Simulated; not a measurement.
# Ca3OBr, r2SCAN: a self-consistent calculation at fixed positions

Program: an electronic-structure code (development build), plane waves with its own PAW datasets. The cell is a known structure type with other elements put in, at an estimated volume. It was generated, and needn't be a real material.

## Input

Lengths are in Å, energies in eV and positions fractional. Keys for the starting density, mixing and convergence are left out.

```yaml
crystal:
  lattice:
    - [4.725358, 0.0, 0.0]
    - [0.0, 4.725358, 0.0]
    - [0.0, 0.0, 4.725358]
  atoms:
    - { symbol: Ca, position: [0.5, 0.0, 0.5] }
    - { symbol: Ca, position: [0.0, 0.5, 0.5] }
    - { symbol: Ca, position: [0.5, 0.5, 0.0] }
    - { symbol: O, position: [0.5, 0.5, 0.5] }
    - { symbol: Br, position: [0.0, 0.0, 0.0] }
kpoints:
  mp_grid: { grid: [4, 4, 4], shift: [0.0, 0.0, 0.0] }
magnetization:
  spin_polarized: false
scf:
  occupations: { method: fermi_dirac }
  lower_state_search: "off"
hamiltonian:
  pseudopotentials: { kind: paw }
  xc: r2scan
basis:
  ecutwfc: 500
```

## Result

- Free energy: -8830.1089 eV per cell, -1766.0218 eV per atom (its zero depends on the PAW datasets)
- Energy extrapolated to zero smearing: -8830.0379 eV per cell
- Valence electrons: 43
- k-points at the start of the run: 10
- Spin: not polarised

Electrons near each atom are the smooth valence density's integral over a sphere (radii in Å: Ca 1.40, O 0.95, Br 1.40). The spheres may overlap, only waves up to 11 Å⁻¹ are summed, and the values aren't ionic charges.

| Atom | Electrons |
|---|---|
| Ca 1 | 8.60 |
| Ca 2 | 8.60 |
| Ca 3 | 8.60 |
| O 4 | 5.72 |
| Br 5 | 6.07 |

Long-wave Fourier components of the smooth valence density, as its integral over the cell times exp(-iG·r), in electrons:

| h k l | d, Å | Re | Im |
|---|---|---|---|
| 0 0 1 | 4.725 | -8.04 | 0.00 |
| 0 1 0 | 4.725 | -8.04 | 0.00 |
| 1 0 0 | 4.725 | -8.04 | 0.00 |
| 0 1 1 | 3.341 | 2.08 | 0.00 |
| 0 1 -1 | 3.341 | 2.08 | 0.00 |
| 1 0 1 | 3.341 | 2.08 | 0.00 |
| 1 0 -1 | 3.341 | 2.08 | 0.00 |
| 1 1 0 | 3.341 | 2.08 | 0.00 |
| 1 -1 0 | 3.341 | 2.08 | 0.00 |
| 1 1 1 | 2.728 | 13.4 | 0.00 |
| 1 1 -1 | 2.728 | 13.4 | 0.00 |
| 1 -1 1 | 2.728 | 13.4 | 0.00 |
| 1 -1 -1 | 2.728 | 13.4 | 0.00 |
| 0 0 2 | 2.363 | 19.0 | 0.00 |

This state isn't known to be the ground state.
